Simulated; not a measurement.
# SnCl3Tb, a composed functional +U: a self-consistent calculation at fixed positions

Program: an electronic-structure code (development build), plane waves with its own PAW datasets. The cell is a known structure type with other elements put in, then strained and with its atoms displaced. It was generated, and needn't be a real material.

## Input

Lengths are in Å, energies in eV and positions fractional. Keys for the starting density, mixing and convergence are left out.

```yaml
crystal:
  lattice:
    - [6.081259, -0.011983, 0.129074]
    - [-0.011983, 5.543728, -0.120845]
    - [0.129074, -0.120845, 5.869252]
  atoms:
    - { symbol: Sn, position: [0.487615, 0.50388, 0.515914] }
    - { symbol: Cl, position: [0.001349, 0.511159, 0.453473] }
    - { symbol: Cl, position: [0.506277, 0.990193, 0.51295] }
    - { symbol: Cl, position: [0.502609, 0.475564, 0.014082] }
    - { symbol: Tb, position: [0.006154, 0.990363, 0.987428] }
kpoints:
  mp_grid: { grid: [3, 3, 3], shift: [0.0, 0.0, 0.0] }
magnetization:
  spin_polarized: false
scf:
  occupations: { method: gaussian, width: 0.0576 }
hamiltonian:
  pseudopotentials: { kind: paw }
  xc: { exchange: rpw86, correlation: lyp }
  hubbard:
    projectors: all-electron-ortho-atomic
    sites: [{ species: Tb, l: f, u_eff: 5.18 }]
basis:
  ecutwfc: 420
```

## Result

- Free energy: -19357.7011 eV per cell, -3871.5402 eV per atom (its zero depends on the PAW datasets)
- Energy extrapolated to zero smearing: -19357.6784 eV per cell
- Valence electrons: 54
- k-points at the start of the run: 14
- Spin: not polarised

Electrons near each atom are the smooth valence density's integral over a sphere (radii in Å: Sn 1.40, Cl 1.28, Tb 1.40). The spheres may overlap, only waves up to 11 Å⁻¹ are summed, and the values aren't ionic charges.

| Atom | Electrons |
|---|---|
| Sn 1 | 11.91 |
| Cl 2 | 6.12 |
| Cl 3 | 6.17 |
| Cl 4 | 6.14 |
| Tb 5 | 16.62 |

Eigenvalues of the Hubbard occupation matrices (for one spin):

- Tb 5 4f: 0.00 0.00 0.43 1.00 1.00 1.00 1.00

Long-wave Fourier components of the smooth valence density, as its integral over the cell times exp(-iG·r), in electrons:

| h k l | d, Å | Re | Im |
|---|---|---|---|
| 1 0 0 | 6.077 | -1.59 | -1.24 |
| 0 0 1 | 5.861 | -1.32 | 0.64 |
| 0 1 0 | 5.540 | -1.48 | 1.10 |
| 1 0 1 | 4.312 | 19.5 | -1.17 |
| 1 0 -1 | 4.131 | 19.0 | 1.45 |
| 0 1 -1 | 4.114 | 18.8 | -3.15 |
| 1 -1 0 | 4.100 | 18.8 | -1.02 |
| 1 1 0 | 4.088 | 18.9 | 1.79 |
| 0 1 1 | 3.944 | 18.3 | 1.54 |
| 1 -1 1 | 3.459 | 16.0 | -0.65 |
| 1 1 -1 | 3.357 | 15.7 | -2.22 |
| 1 1 1 | 3.350 | 15.8 | 2.50 |
| 1 -1 -1 | 3.268 | 15.4 | -5.23 |
| 2 0 0 | 3.038 | 30.6 | -0.11 |

This state isn't known to be the ground state.
